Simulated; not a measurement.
# Se8Pd4Ce4, r2SCAN: a self-consistent calculation at fixed positions

Program: an electronic-structure code (development build), plane waves with its own PAW datasets. The cell is a known structure type with other elements put in, at an estimated volume. It was generated, and needn't be a real material.

## Input

Lengths are in Å, energies in eV and positions fractional. Keys for the starting density, mixing and convergence are left out.

```yaml
crystal:
  lattice:
    - [6.869046, 0.0, 0.0]
    - [0.0, 7.64919, 0.0]
    - [-0.936285, 0.0, 7.216866]
  atoms:
    - { symbol: Se, position: [0.58427, 0.27451, 0.0001] }
    - { symbol: Se, position: [0.41573, 0.77451, 0.4999] }
    - { symbol: Se, position: [0.41573, 0.72549, 0.9999] }
    - { symbol: Se, position: [0.58427, 0.22549, 0.5001] }
    - { symbol: Se, position: [0.09708, 0.38993, 0.27863] }
    - { symbol: Se, position: [0.90292, 0.88993, 0.22137] }
    - { symbol: Se, position: [0.90292, 0.61007, 0.72137] }
    - { symbol: Se, position: [0.09708, 0.11007, 0.77863] }
    - { symbol: Pd, position: [0.0717, 0.6618, 0.0515] }
    - { symbol: Pd, position: [0.9283, 0.1618, 0.4485] }
    - { symbol: Pd, position: [0.9283, 0.3382, 0.9485] }
    - { symbol: Pd, position: [0.0717, 0.8382, 0.5515] }
    - { symbol: Ce, position: [0.30802, 0.04914, 0.1993] }
    - { symbol: Ce, position: [0.69198, 0.54914, 0.3007] }
    - { symbol: Ce, position: [0.69198, 0.95086, 0.8007] }
    - { symbol: Ce, position: [0.30802, 0.45086, 0.6993] }
kpoints:
  mp_grid: { grid: [3, 3, 3], shift: [0.5, 0.0, 0.5] }
magnetization:
  spin_polarized: false
scf:
  occupations: { method: fermi_dirac, width: 0.0595 }
  lower_state_search: standard
hamiltonian:
  pseudopotentials: { kind: paw }
  xc: r2scan
basis:
  ecutwfc: 500
```

## Result

- Free energy: -98148.7721 eV per cell, -6134.2983 eV per atom (its zero depends on the PAW datasets)
- Energy extrapolated to zero smearing: -98148.6786 eV per cell
- Valence electrons: 248
- k-points at the start of the run: 10
- Spin: not polarised

Electrons near each atom are the smooth valence density's integral over a sphere (radii in Å: Se 1.40, Pd 1.40, Ce 1.40). The spheres may overlap, only waves up to 11 Å⁻¹ are summed, and the values aren't ionic charges.

| Atom | Electrons |
|---|---|
| Se 1 | 15.18 |
| Se 2 | 15.18 |
| Se 3 | 15.18 |
| Se 4 | 15.18 |
| Se 5 | 15.15 |
| Se 6 | 15.15 |
| Se 7 | 15.15 |
| Se 8 | 15.15 |
| Pd 9 | 17.38 |
| Pd 10 | 17.38 |
| Pd 11 | 17.38 |
| Pd 12 | 17.38 |
| Ce 13 | 9.19 |
| Ce 14 | 9.19 |
| Ce 15 | 9.19 |
| Ce 16 | 9.19 |

Long-wave Fourier components of the smooth valence density, as its integral over the cell times exp(-iG·r), in electrons:

| h k l | d, Å | Re | Im |
|---|---|---|---|
| 1 0 0 | 6.812 | 42.9 | 0.00 |
| 0 1 1 | 5.249 | -21.8 | 0.00 |
| 0 1 -1 | 5.249 | -21.8 | 0.00 |
| 1 1 0 | 5.087 | 20.9 | 0.00 |
| 1 -1 0 | 5.087 | -20.9 | 0.00 |
| 1 1 -1 | 4.360 | -18.8 | 0.00 |
| 1 -1 -1 | 4.360 | -18.8 | 0.00 |
| 1 1 1 | 3.982 | -11.5 | 0.00 |
| 1 -1 1 | 3.982 | -11.5 | 0.00 |
| 0 2 0 | 3.825 | -42.3 | 0.00 |
| 0 0 2 | 3.608 | 26.5 | 0.00 |
| 2 0 0 | 3.406 | 54.6 | 0.00 |
| 0 2 1 | 3.379 | 18.9 | 0.00 |
| 0 2 -1 | 3.379 | -18.9 | 0.00 |

This state isn't known to be the ground state.
